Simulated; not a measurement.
# TlF6Na, PBE: a self-consistent calculation at fixed positions

Program: an electronic-structure code (development build), plane waves with its own PAW datasets. The cell is a known structure type with other elements put in, then strained and with its atoms displaced. It was generated, and needn't be a real material.

## Input

Lengths are in Å, energies in eV and positions fractional. Keys for the starting density, mixing and convergence are left out.

```yaml
crystal:
  lattice:
    - [2.640065, 4.477537, 0.093268]
    - [-2.721509, 4.524559, 0.073339]
    - [0.045189, -2.913613, 4.58895]
  atoms:
    - { symbol: Tl, position: [0.492475, 0.497789, 0.479609] }
    - { symbol: F, position: [0.252346, 0.605674, 0.763802] }
    - { symbol: F, position: [0.893602, 0.232256, 0.752107] }
    - { symbol: F, position: [0.614692, 0.906597, 0.756706] }
    - { symbol: F, position: [0.749539, 0.37737, 0.247841] }
    - { symbol: F, position: [0.092988, 0.767287, 0.242311] }
    - { symbol: F, position: [0.387847, 0.116824, 0.263639] }
    - { symbol: Na, position: [0.9865, 0.014048, 0.989662] }
kpoints:
  mp_grid: { grid: [4, 4, 4], shift: [0.0, 0.5, 0.5] }
magnetization:
  spin_polarized: false
scf:
  occupations: { method: fermi_dirac }
  lower_state_search: "off"
hamiltonian:
  pseudopotentials: { kind: paw }
  xc: pbe
basis:
  ecutwfc: 420
```

## Result

- Free energy: -17773.8475 eV per cell, -2221.7309 eV per atom (its zero depends on the PAW datasets)
- Energy extrapolated to zero smearing: -17773.6595 eV per cell
- Valence electrons: 64
- k-points at the start of the run: 32
- Spin: not polarised

Electrons near each atom are the smooth valence density's integral over a sphere (radii in Å: Tl 1.40, F 0.96, Na 1.40). The spheres may overlap, only waves up to 11 Å⁻¹ are summed, and the values aren't ionic charges.

| Atom | Electrons |
|---|---|
| Tl 1 | 11.51 |
| F 2 | 6.57 |
| F 3 | 6.59 |
| F 4 | 6.56 |
| F 5 | 6.68 |
| F 6 | 6.59 |
| F 7 | 6.62 |
| Na 8 | 9.42 |

Long-wave Fourier components of the smooth valence density, as its integral over the cell times exp(-iG·r), in electrons:

| h k l | d, Å | Re | Im |
|---|---|---|---|
| 0 0 1 | 4.642 | -0.90 | -0.68 |
| 0 1 0 | 4.420 | 0.29 | -2.04 |
| 1 0 0 | 4.375 | -0.94 | 0.72 |
| 1 1 -1 | 4.234 | 0.25 | 0.63 |
| 1 1 0 | 3.844 | 19.6 | 2.18 |
| 0 1 -1 | 3.841 | 18.1 | -1.26 |
| 1 0 -1 | 3.776 | 18.7 | -0.25 |
| 1 0 1 | 2.804 | 10.6 | 1.78 |
| 0 1 1 | 2.802 | 9.38 | 1.74 |
| 1 1 -2 | 2.705 | 9.16 | -2.36 |
| 1 -1 0 | 2.680 | -1.26 | 1.32 |
| 1 2 -1 | 2.638 | -2.85 | -1.28 |
| 2 1 -1 | 2.597 | -2.94 | -0.40 |
| 1 1 1 | 2.409 | 1.01 | -0.23 |

This state isn't known to be the ground state.
